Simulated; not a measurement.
# Hg2La2Cs2Se6, PBE: a self-consistent calculation at fixed positions

Program: an electronic-structure code (development build), plane waves with its own PAW datasets. The cell is strained, with displaced atoms. It was generated, and needn't be a real material.

## Input

Lengths are in Å, energies in eV and positions fractional. Keys for the starting density, mixing and convergence are left out.

```yaml
crystal:
  lattice:
    - [4.432281, 0.003906, -0.030657]
    - [2.209161, -7.910248, 0.018223]
    - [0.079462, 0.04866, -11.411811]
  atoms:
    - { symbol: Hg, position: [0.43065, 0.108018, 0.738675] }
    - { symbol: Hg, position: [0.52617, 0.892196, 0.230944] }
    - { symbol: La, position: [0.983409, 0.027031, 0.985796] }
    - { symbol: La, position: [0.958319, 0.994978, 0.522794] }
    - { symbol: Cs, position: [0.745748, 0.515954, 0.752724] }
    - { symbol: Cs, position: [0.259352, 0.479076, 0.245385] }
    - { symbol: Se, position: [0.358352, 0.258538, 0.930349] }
    - { symbol: Se, position: [0.593217, 0.767658, 0.451972] }
    - { symbol: Se, position: [0.623097, 0.744249, 0.063037] }
    - { symbol: Se, position: [0.365356, 0.265597, 0.551317] }
    - { symbol: Se, position: [0.083112, 0.859465, 0.745885] }
    - { symbol: Se, position: [0.898117, 0.132657, 0.247188] }
kpoints:
  mp_grid: { grid: [4, 3, 2], shift: [0.0, 0.5, 0.5] }
magnetization:
  spin_polarized: false
scf:
  occupations: { method: fermi_dirac }
  lower_state_search: "off"
hamiltonian:
  pseudopotentials: { kind: paw }
  xc: pbe
basis:
  ecutwfc: 420
```

## Result

- Free energy: -84297.1724 eV per cell, -7024.7644 eV per atom (its zero depends on the PAW datasets)
- Energy extrapolated to zero smearing: -84297.1722 eV per cell
- Valence electrons: 176
- k-points at the start of the run: 12
- Spin: not polarised

Electrons near each atom are the smooth valence density's integral over a sphere (radii in Å: Hg 1.40, La 1.40, Cs 1.40, Se 1.40). The spheres may overlap, only waves up to 11 Å⁻¹ are summed, and the values aren't ionic charges.

| Atom | Electrons |
|---|---|
| Hg 1 | 18.70 |
| Hg 2 | 18.73 |
| La 3 | 8.14 |
| La 4 | 8.20 |
| Cs 5 | 6.69 |
| Cs 6 | 6.68 |
| Se 7 | 15.14 |
| Se 8 | 15.04 |
| Se 9 | 15.26 |
| Se 10 | 15.06 |
| Se 11 | 15.06 |
| Se 12 | 14.98 |

Long-wave Fourier components of the smooth valence density, as its integral over the cell times exp(-iG·r), in electrons:

| h k l | d, Å | Re | Im |
|---|---|---|---|
| 0 0 1 | 11.411 | 0.02 | 3.23 |
| 0 1 0 | 7.912 | 50.8 | -0.98 |
| 0 1 -1 | 6.528 | -20.6 | -0.18 |
| 0 1 1 | 6.476 | 18.2 | 0.46 |
| 0 0 2 | 5.705 | -17.4 | -8.51 |
| 0 1 -2 | 4.646 | -24.6 | 4.99 |
| 0 1 2 | 4.609 | -13.5 | -4.38 |
| 1 0 0 | 4.270 | -32.9 | -3.97 |
| 1 1 0 | 4.266 | -27.8 | -1.77 |
| 1 0 1 | 4.019 | 27.7 | 5.63 |
| 1 1 1 | 4.010 | -22.8 | -5.66 |
| 1 1 -1 | 3.981 | 21.1 | -1.93 |
| 1 0 -1 | 3.978 | -24.2 | -2.39 |
| 0 2 0 | 3.956 | -27.2 | 4.19 |

This state isn't known to be the ground state.
